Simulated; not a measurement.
# V8Cl8O8, a composed functional: a self-consistent calculation at fixed positions

Program: an electronic-structure code (development build), plane waves with its own PAW datasets. The cell is strained, with displaced atoms. It was generated, and needn't be a real material.

## Input

Lengths are in Å, energies in eV and positions fractional. Keys for the starting density, mixing and convergence are left out.

```yaml
crystal:
  lattice:
    - [7.799284, -0.060072, -0.002718]
    - [-0.052444, 6.789112, 0.016693]
    - [-0.002843, 0.020006, 8.141359]
  atoms:
    - { symbol: V, position: [0.987041, 0.23935, 0.138986] }
    - { symbol: V, position: [0.007934, 0.747035, 0.136728] }
    - { symbol: V, position: [0.499371, 0.259345, 0.126079] }
    - { symbol: V, position: [0.494797, 0.745682, 0.094807] }
    - { symbol: V, position: [0.26028, 0.009275, 0.890988] }
    - { symbol: V, position: [0.228667, 0.532732, 0.881532] }
    - { symbol: V, position: [0.750846, 0.995524, 0.879173] }
    - { symbol: V, position: [0.746703, 0.485723, 0.86516] }
    - { symbol: Cl, position: [0.00454, 0.01275, 0.339691] }
    - { symbol: Cl, position: [0.996096, 0.506655, 0.312267] }
    - { symbol: Cl, position: [0.505099, 0.964113, 0.315032] }
    - { symbol: Cl, position: [0.507676, 0.474849, 0.321232] }
    - { symbol: Cl, position: [0.238608, 0.243474, 0.662004] }
    - { symbol: Cl, position: [0.226838, 0.745578, 0.674085] }
    - { symbol: Cl, position: [0.753209, 0.240877, 0.682313] }
    - { symbol: Cl, position: [0.756421, 0.744789, 0.679872] }
    - { symbol: O, position: [0.003801, 0.011335, 0.970373] }
    - { symbol: O, position: [0.025461, 0.521372, 0.940939] }
    - { symbol: O, position: [0.505723, 0.00398, 0.957214] }
    - { symbol: O, position: [0.509747, 0.505791, 0.967512] }
    - { symbol: O, position: [0.259014, 0.245711, 0.058895] }
    - { symbol: O, position: [0.238053, 0.753374, 0.024232] }
    - { symbol: O, position: [0.751504, 0.263754, 0.053069] }
    - { symbol: O, position: [0.7582, 0.754404, 0.032545] }
kpoints:
  mp_grid: { grid: [3, 3, 3], shift: [0.0, 0.0, 0.0] }
magnetization:
  spin_polarized: false
scf:
  occupations: { method: fermi_dirac }
  lower_state_search: "off"
hamiltonian:
  pseudopotentials: { kind: paw }
  xc:
    exchange: { pbe: { weight: 1.0, kappa: 0.744, mu: 0.2427 } }
    correlation: { pbe: { weight: 1.0, beta: 0.084 } }
basis:
  ecutwfc: 420
```

## Result

- Free energy: -36543.4244 eV per cell, -1522.6427 eV per atom (its zero depends on the PAW datasets)
- Energy extrapolated to zero smearing: -36542.7326 eV per cell
- Valence electrons: 208
- k-points at the start of the run: 14
- Spin: not polarised

Electrons near each atom are the smooth valence density's integral over a sphere (radii in Å: V 1.40, Cl 1.28, O 0.95). The spheres may overlap, only waves up to 11 Å⁻¹ are summed, and the values aren't ionic charges.

| Atom | Electrons |
|---|---|
| V 1 | 12.34 |
| V 2 | 12.33 |
| V 3 | 12.48 |
| V 4 | 12.42 |
| V 5 | 12.28 |
| V 6 | 13.22 |
| V 7 | 12.32 |
| V 8 | 12.26 |
| Cl 9 | 6.26 |
| Cl 10 | 6.36 |
| Cl 11 | 6.24 |
| Cl 12 | 6.28 |
| Cl 13 | 6.19 |
| Cl 14 | 6.27 |
| Cl 15 | 6.32 |
| Cl 16 | 6.27 |
| O 17 | 5.65 |
| O 18 | 5.77 |
| O 19 | 5.69 |
| O 20 | 5.69 |
| O 21 | 5.63 |
| O 22 | 5.76 |
| O 23 | 5.66 |
| O 24 | 5.64 |

Long-wave Fourier components of the smooth valence density, as its integral over the cell times exp(-iG·r), in electrons:

| h k l | d, Å | Re | Im |
|---|---|---|---|
| 0 0 1 | 8.141 | 90.3 | -0.96 |
| 1 0 0 | 7.799 | 2.71 | 0.15 |
| 0 1 0 | 6.788 | 0.03 | 1.60 |
| 1 0 -1 | 5.633 | -1.96 | -0.84 |
| 1 0 1 | 5.630 | -4.31 | -1.22 |
| 0 1 1 | 5.226 | -3.87 | 2.72 |
| 0 1 -1 | 5.201 | 4.69 | 4.18 |
| 1 -1 0 | 5.160 | -4.05 | -2.05 |
| 1 1 0 | 5.082 | 3.62 | 1.07 |
| 1 -1 -1 | 4.367 | -3.19 | 3.84 |
| 1 -1 1 | 4.350 | -4.75 | -3.87 |
| 1 1 1 | 4.317 | 2.26 | -1.29 |
| 1 1 -1 | 4.304 | 2.45 | 2.36 |
| 0 0 2 | 4.071 | 14.5 | -0.24 |

This state isn't known to be the ground state.
